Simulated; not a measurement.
# Sb2O2Tl2, a composed functional: a self-consistent calculation at fixed positions

Program: an electronic-structure code (development build), plane waves with its own PAW datasets. The cell is a known structure type with other elements put in, then strained and with its atoms displaced. It was generated, and needn't be a real material.

## Input

Lengths are in Å, energies in eV and positions fractional. Keys for the starting density, mixing and convergence are left out.

```yaml
crystal:
  lattice:
    - [4.23429, -0.027199, 0.014426]
    - [-0.022756, 3.644097, -0.058908]
    - [0.03122, -0.152374, 9.043925]
  atoms:
    - { symbol: Sb, position: [0.240262, 0.263844, 0.095067] }
    - { symbol: Sb, position: [0.732106, 0.786283, 0.884987] }
    - { symbol: O, position: [0.256457, 0.732999, 0.964116] }
    - { symbol: O, position: [0.749033, 0.235943, 0.042619] }
    - { symbol: Tl, position: [0.254093, 0.775977, 0.319935] }
    - { symbol: Tl, position: [0.754622, 0.3014, 0.672591] }
kpoints:
  mp_grid: { grid: [4, 5, 2], shift: [0.0, 0.0, 0.5] }
magnetization:
  spin_polarized: false
scf:
  occupations: { method: fermi_dirac }
  lower_state_search: "off"
hamiltonian:
  pseudopotentials: { kind: paw }
  xc: { exchange: rpbe, correlation: pbe }
basis:
  ecutwfc: 420
```

## Result

- Free energy: -37036.4837 eV per cell, -6172.7473 eV per atom (its zero depends on the PAW datasets)
- Energy extrapolated to zero smearing: -37036.4276 eV per cell
- Valence electrons: 68
- k-points at the start of the run: 20
- Spin: not polarised

Electrons near each atom are the smooth valence density's integral over a sphere (radii in Å: Sb 1.40, O 0.95, Tl 1.40). The spheres may overlap, only waves up to 11 Å⁻¹ are summed, and the values aren't ionic charges.

| Atom | Electrons |
|---|---|
| Sb 1 | 13.31 |
| Sb 2 | 13.29 |
| O 3 | 5.71 |
| O 4 | 5.70 |
| Tl 5 | 11.36 |
| Tl 6 | 11.42 |

Long-wave Fourier components of the smooth valence density, as its integral over the cell times exp(-iG·r), in electrons:

| h k l | d, Å | Re | Im |
|---|---|---|---|
| 0 0 1 | 9.040 | 22.4 | 0.91 |
| 0 0 2 | 4.520 | 3.32 | -0.22 |
| 1 0 0 | 4.234 | -0.77 | 0.02 |
| 1 0 1 | 3.844 | -26.4 | -1.97 |
| 1 0 -1 | 3.825 | 25.1 | -0.47 |
| 0 1 0 | 3.642 | 0.01 | 0.05 |
| 0 1 -1 | 3.418 | 2.01 | 0.98 |
| 0 1 1 | 3.341 | 0.84 | -2.32 |
| 1 0 2 | 3.100 | -1.84 | -3.69 |
| 1 0 -2 | 3.080 | 1.66 | 0.10 |
| 0 0 3 | 3.013 | 12.9 | -0.78 |
| 0 1 -2 | 2.883 | 30.7 | -7.24 |
| 0 1 2 | 2.792 | -29.1 | 2.10 |
| 1 -1 0 | 2.778 | -4.79 | 2.19 |

This state isn't known to be the ground state.
